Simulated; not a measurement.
# Au4Nd4Ir2, PBE: a self-consistent calculation at fixed positions

Program: an electronic-structure code (development build), plane waves with its own PAW datasets. The cell is a known structure type with other elements put in, at an estimated volume. It was generated, and needn't be a real material.

## Input

Lengths are in Å, energies in eV and positions fractional. Keys for the starting density, mixing and convergence are left out.

```yaml
crystal:
  lattice:
    - [7.98133559, 0.0, 0.0]
    - [0.0, 7.98133559, 0.0]
    - [0.0, 0.0, 3.93826522]
  atoms:
    - { symbol: Au, position: [0.3783, 0.8783, 0.0] }
    - { symbol: Au, position: [0.1217, 0.3783, 0.0] }
    - { symbol: Au, position: [0.6217, 0.1217, 0.0] }
    - { symbol: Au, position: [0.8783, 0.6217, 0.0] }
    - { symbol: Nd, position: [0.17225, 0.67225, 0.5], spin: 3.0 }
    - { symbol: Nd, position: [0.32775, 0.17225, 0.5], spin: 3.0 }
    - { symbol: Nd, position: [0.82775, 0.32775, 0.5], spin: 3.0 }
    - { symbol: Nd, position: [0.67225, 0.82775, 0.5], spin: 3.0 }
    - { symbol: Ir, position: [0.0, 0.0, 0.0], spin: 1.0 }
    - { symbol: Ir, position: [0.5, 0.5, 0.0], spin: 1.0 }
kpoints:
  mp_grid: { grid: [3, 3, 5], shift: [0.5, 0.5, 0.5] }
magnetization:
  spin_polarized: true
scf:
  occupations: { method: fermi_dirac }
hamiltonian:
  pseudopotentials: { kind: paw }
  xc: pbe
basis:
  ecutwfc: 420
```

## Result

- Free energy: -105795.8550 eV per cell, -10579.5855 eV per atom (its zero depends on the PAW datasets)
- Energy extrapolated to zero smearing: -105795.5738 eV per cell
- Valence electrons: 166
- k-points at the start of the run: 23 (the crystal's symmetry wasn't imposed)
- Spin: collinear
- Total spin moment of the cell: about 13.7 μB

Electrons near each atom are the smooth valence density's integral over a sphere (radii in Å: Au 1.40, Nd 1.40, Ir 1.40). The spheres may overlap, only waves up to 11 Å⁻¹ are summed, and the values aren't ionic charges. The spin moments are the program's own, from other spheres that don't overlap.

| Atom | Electrons | Spin moment, μB |
|---|---|---|
| Au 1 | 17.92 | 0.00 |
| Au 2 | 17.92 | 0.00 |
| Au 3 | 17.92 | 0.00 |
| Au 4 | 17.92 | 0.00 |
| Nd 5 | 11.52 | 3.34 |
| Nd 6 | 11.52 | 3.34 |
| Nd 7 | 11.52 | 3.34 |
| Nd 8 | 11.52 | 3.34 |
| Ir 9 | 15.54 | -0.44 |
| Ir 10 | 15.54 | -0.44 |

Long-wave Fourier components of the smooth valence density, as its integral over the cell times exp(-iG·r), in electrons:

| h k l | d, Å | Re | Im |
|---|---|---|---|
| 1 1 0 | 5.644 | -14.6 | 0.00 |
| 1 -1 0 | 5.644 | -14.6 | 0.00 |
| 0 2 0 | 3.991 | 7.76 | 0.00 |
| 2 0 0 | 3.991 | 7.76 | 0.00 |
| 0 0 1 | 3.938 | 47.0 | 0.00 |
| 1 2 0 | 3.569 | 13.7 | 0.00 |
| 1 -2 0 | 3.569 | -13.7 | 0.00 |
| 2 1 0 | 3.569 | -13.7 | 0.00 |
| 2 -1 0 | 3.569 | 13.7 | 0.00 |
| 1 1 1 | 3.230 | 1.65 | 0.00 |
| 1 1 -1 | 3.230 | 1.65 | 0.00 |
| 1 -1 1 | 3.230 | 1.65 | 0.00 |
| 1 -1 -1 | 3.230 | 1.65 | 0.00 |
| 2 2 0 | 2.822 | 26.3 | 0.00 |

This state isn't known to be the ground state. An open f shell has many self-consistent states, and a run often ends in a higher one.
